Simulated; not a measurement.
# GdKS2, a composed functional: a self-consistent calculation at fixed positions

Program: an electronic-structure code (development build), plane waves with its own PAW datasets. The cell is a known structure type with other elements put in, at an estimated volume. It was generated, and needn't be a real material.

## Input

Lengths are in Å, energies in eV and positions fractional. Keys for the starting density, mixing and convergence are left out.

```yaml
crystal:
  lattice:
    - [3.96474664, 0.0, 0.0]
    - [-1.98237381, 3.43357752, 0.0]
    - [-1.98237381, 1.14452617, 7.31940032]
  atoms:
    - { symbol: Gd, position: [0.5, 0.5, 0.5], spin: 7.0 }
    - { symbol: K, position: [0.0, 0.0, 0.0] }
    - { symbol: S, position: [0.23369, 0.76631, 0.70107] }
    - { symbol: S, position: [0.76631, 0.23369, 0.29893] }
kpoints:
  mp_grid: { grid: [3, 3, 2], shift: [0, 0, 0] }
magnetization:
  spin_polarized: true
scf:
  occupations: { method: fermi_dirac }
hamiltonian:
  pseudopotentials: { kind: paw }
  xc: { preset: r2scan0, exx: 0.196 }
basis:
  ecutwfc: 500
```

## Result

The hybrid ran on the mesh above. Its free energy and density were then corrected to a 5×5×3 mesh, by adding the change that an r2SCAN run showed between the two meshes.

- Free energy: -12706.9780 eV per cell, -3176.7445 eV per atom (its zero depends on the PAW datasets)
- Valence electrons: 39
- k-points at the start of the run: 8
- Spin: collinear
- Total spin moment of the cell: about 7.0 μB

Electrons near each atom are the smooth valence density's integral over a sphere (radii in Å: Gd 1.40, K 1.40, S 1.32). The spheres may overlap, only waves up to 11 Å⁻¹ are summed, and the values aren't ionic charges. The spin moments are the program's own, from other spheres that don't overlap.

| Atom | Electrons | Spin moment, μB |
|---|---|---|
| Gd 1 | 15.68 | 6.99 |
| K 2 | 7.86 | 0.00 |
| S 3 | 5.48 | -0.04 |
| S 4 | 5.48 | -0.04 |

Long-wave Fourier components of the smooth valence density, as its integral over the cell times exp(-iG·r), in electrons:

| h k l | d, Å | Re | Im |
|---|---|---|---|
| 0 0 1 | 7.319 | -11.3 | 0.00 |
| 0 0 2 | 3.660 | 12.0 | 0.00 |
| 1 0 0 | 3.392 | -5.09 | 0.00 |
| 1 -1 -1 | 3.392 | -5.09 | 0.00 |
| 0 1 0 | 3.392 | -5.09 | 0.00 |
| 1 0 -1 | 3.277 | 10.4 | 0.00 |
| 1 -1 0 | 3.277 | 10.4 | 0.00 |
| 0 1 1 | 3.277 | 10.4 | 0.00 |
| 1 0 1 | 2.911 | 19.8 | 0.00 |
| 0 1 -1 | 2.911 | 19.8 | 0.00 |
| 1 -1 -2 | 2.911 | 19.8 | 0.00 |
| 1 -1 1 | 2.705 | -2.71 | 0.00 |
| 0 1 2 | 2.705 | -2.71 | 0.00 |
| 1 0 -2 | 2.705 | -2.71 | 0.00 |

This state isn't known to be the ground state.
